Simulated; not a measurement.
# F6Na2Ni2, a composed functional +U: a self-consistent calculation at fixed positions

Program: an electronic-structure code (development build), plane waves with its own PAW datasets. The cell is a slab in vacuum. It was generated, and needn't be a real material.

## Input

Lengths are in Å, energies in eV and positions fractional. Keys for the starting density, mixing and convergence are left out.

```yaml
crystal:
  lattice:
    - [5.240702, 0.0, 0.0]
    - [0.16535, 7.416442, 0.0]
    - [0.0, 0.0, 10.904122]
  atoms:
    - { symbol: F, position: [0.122959, 0.746831, 0.055702], spin: 0.0 }
    - { symbol: F, position: [0.839441, 0.253096, 0.021158], spin: 0.0 }
    - { symbol: F, position: [0.65644, 0.948027, 0.141154], spin: 0.0 }
    - { symbol: F, position: [0.110363, 0.449004, 0.212065], spin: 0.0 }
    - { symbol: F, position: [0.112892, 0.054746, 0.208932], spin: 0.0 }
    - { symbol: F, position: [0.652811, 0.562067, 0.135132], spin: 0.0 }
    - { symbol: Na, position: [0.347066, 0.75256, 0.241283], spin: 0.0 }
    - { symbol: Na, position: [0.447651, 0.244317, 0.11181], spin: 0.0 }
    - { symbol: Ni, position: [0.970949, 0.006311, 0.038276], spin: 2.0 }
    - { symbol: Ni, position: [0.975397, 0.507872, 0.048749], spin: 2.0 }
kpoints:
  mp_grid: { grid: [4, 3, 1], shift: [0.0, 0.5, 0.0] }
magnetization:
  spin_polarized: true
scf:
  occupations: { method: fermi_dirac }
hamiltonian:
  pseudopotentials: { kind: paw }
  xc: { exchange: r2scan, correlation: pbesol }
  hubbard:
    projectors: atomic
    sites: [{ species: Ni, l: d, u: 6.24, j: 0.46 }]
basis:
  ecutwfc: 500
```

## Result

- Free energy: -19549.1444 eV per cell, -1954.9144 eV per atom (its zero depends on the PAW datasets)
- Energy extrapolated to zero smearing: -19549.1444 eV per cell
- Valence electrons: 96
- k-points at the start of the run: 7
- Spin: collinear
- Total spin moment of the cell: about 4.0 μB

Electrons near each atom are the smooth valence density's integral over a sphere (radii in Å: F 0.96, Na 1.40, Ni 1.38). The spheres may overlap, only waves up to 11 Å⁻¹ are summed, and the values aren't ionic charges. The spin moments are the program's own, from other spheres that don't overlap.

| Atom | Electrons | Spin moment, μB |
|---|---|---|
| F 1 | 6.75 | 0.01 |
| F 2 | 6.76 | 0.01 |
| F 3 | 6.72 | 0.04 |
| F 4 | 6.72 | 0.04 |
| F 5 | 6.70 | 0.04 |
| F 6 | 6.73 | 0.04 |
| Na 7 | 8.16 | 0.00 |
| Na 8 | 8.21 | 0.00 |
| Ni 9 | 17.05 | 1.74 |
| Ni 10 | 17.24 | 1.73 |

Long-wave Fourier components of the smooth valence density, as the integral over the cell of the density times exp(-iG·r), in electrons:

| h k l | d, Å | Re | Im |
|---|---|---|---|
| 0 0 1 | 10.904 | 66.2 | -51.5 |
| 0 1 0 | 7.416 | 0.24 | 0.46 |
| 0 1 1 | 6.132 | 3.86 | -3.12 |
| 0 1 -1 | 6.132 | -3.31 | -4.24 |
| 0 0 2 | 5.452 | 18.0 | -51.2 |
| 1 0 0 | 5.239 | 30.3 | -0.06 |
| 1 0 1 | 4.723 | 21.7 | 3.49 |
| 1 0 -1 | 4.723 | 36.1 | 14.4 |
| 0 1 2 | 4.393 | -0.97 | -5.55 |
| 0 1 -2 | 4.393 | 1.81 | -8.06 |
| 1 1 0 | 4.325 | 6.53 | -1.37 |
| 1 -1 0 | 4.235 | -7.74 | 2.10 |
| 1 1 1 | 4.020 | 1.56 | 4.03 |
| 1 1 -1 | 4.020 | 8.40 | 3.68 |

This state isn't known to be the ground state.
